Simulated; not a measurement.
# Pt6V2, r2SCAN0: a self-consistent calculation at fixed positions

Program: an electronic-structure code (development build), plane waves with its own PAW datasets. The cell is a known structure type with other elements put in, at an estimated volume. It was generated, and needn't be a real material.

## Input

Lengths are in Å, energies in eV and positions fractional. Keys for the starting density, mixing and convergence are left out.

```yaml
crystal:
  lattice:
    - [5.51826, 0.0, 0.0]
    - [0.0, 4.543746, 0.0]
    - [0.0, 0.0, 4.856627]
  atoms:
    - { symbol: Pt, position: [0.0, 0.5, 0.345] }
    - { symbol: Pt, position: [0.5, 0.0, 0.655] }
    - { symbol: Pt, position: [0.25, 0.0, 0.155] }
    - { symbol: Pt, position: [0.75, 0.0, 0.155] }
    - { symbol: Pt, position: [0.75, 0.5, 0.845] }
    - { symbol: Pt, position: [0.25, 0.5, 0.845] }
    - { symbol: V, position: [0.0, 0.0, 0.655] }
    - { symbol: V, position: [0.5, 0.5, 0.345] }
kpoints:
  mp_grid: { grid: [2, 3, 3], shift: [0, 0, 0] }
magnetization:
  spin_polarized: false
scf:
  occupations: { method: fermi_dirac }
hamiltonian:
  pseudopotentials: { kind: paw }
  xc: r2scan0
basis:
  ecutwfc: 500
```

## Result

The hybrid ran on the mesh above. Its free energy and density were then corrected to a 3×4×4 mesh, by adding the change that an r2SCAN run showed between the two meshes.

- Free energy: -81032.3165 eV per cell, -10129.0396 eV per atom (its zero depends on the PAW datasets)
- Valence electrons: 134
- k-points at the start of the run: 8
- Spin: not polarised

Electrons near each atom are the smooth valence density's integral over a sphere (radii in Å: Pt 1.40, V 1.40). The spheres may overlap, only waves up to 11 Å⁻¹ are summed, and the values aren't ionic charges.

| Atom | Electrons |
|---|---|
| Pt 1 | 17.13 |
| Pt 2 | 17.13 |
| Pt 3 | 17.14 |
| Pt 4 | 17.14 |
| Pt 5 | 17.14 |
| Pt 6 | 17.14 |
| V 7 | 12.02 |
| V 8 | 12.02 |

Long-wave Fourier components of the smooth valence density, as the integral over the cell of the density times exp(-iG·r), in electrons:

| h k l | d, Å | Re | Im |
|---|---|---|---|
| 0 0 1 | 4.857 | 4.50 | 0.00 |
| 1 0 1 | 3.646 | 0.00 | -5.53 |
| 1 0 -1 | 3.646 | 0.00 | 5.53 |
| 1 1 0 | 3.508 | -6.47 | 0.00 |
| 1 -1 0 | 3.508 | -6.47 | 0.00 |
| 0 1 1 | 3.318 | 0.00 | -5.04 |
| 0 1 -1 | 3.318 | 0.00 | 5.04 |
| 1 1 1 | 2.844 | 2.79 | 0.00 |
| 1 1 -1 | 2.844 | 2.79 | 0.00 |
| 1 -1 1 | 2.844 | 2.79 | 0.00 |
| 1 -1 -1 | 2.844 | 2.79 | 0.00 |
| 2 0 0 | 2.759 | -4.64 | 0.00 |
| 0 0 2 | 2.428 | -23.9 | 0.00 |
| 2 0 1 | 2.399 | -36.1 | 0.00 |

This state isn't known to be the ground state.
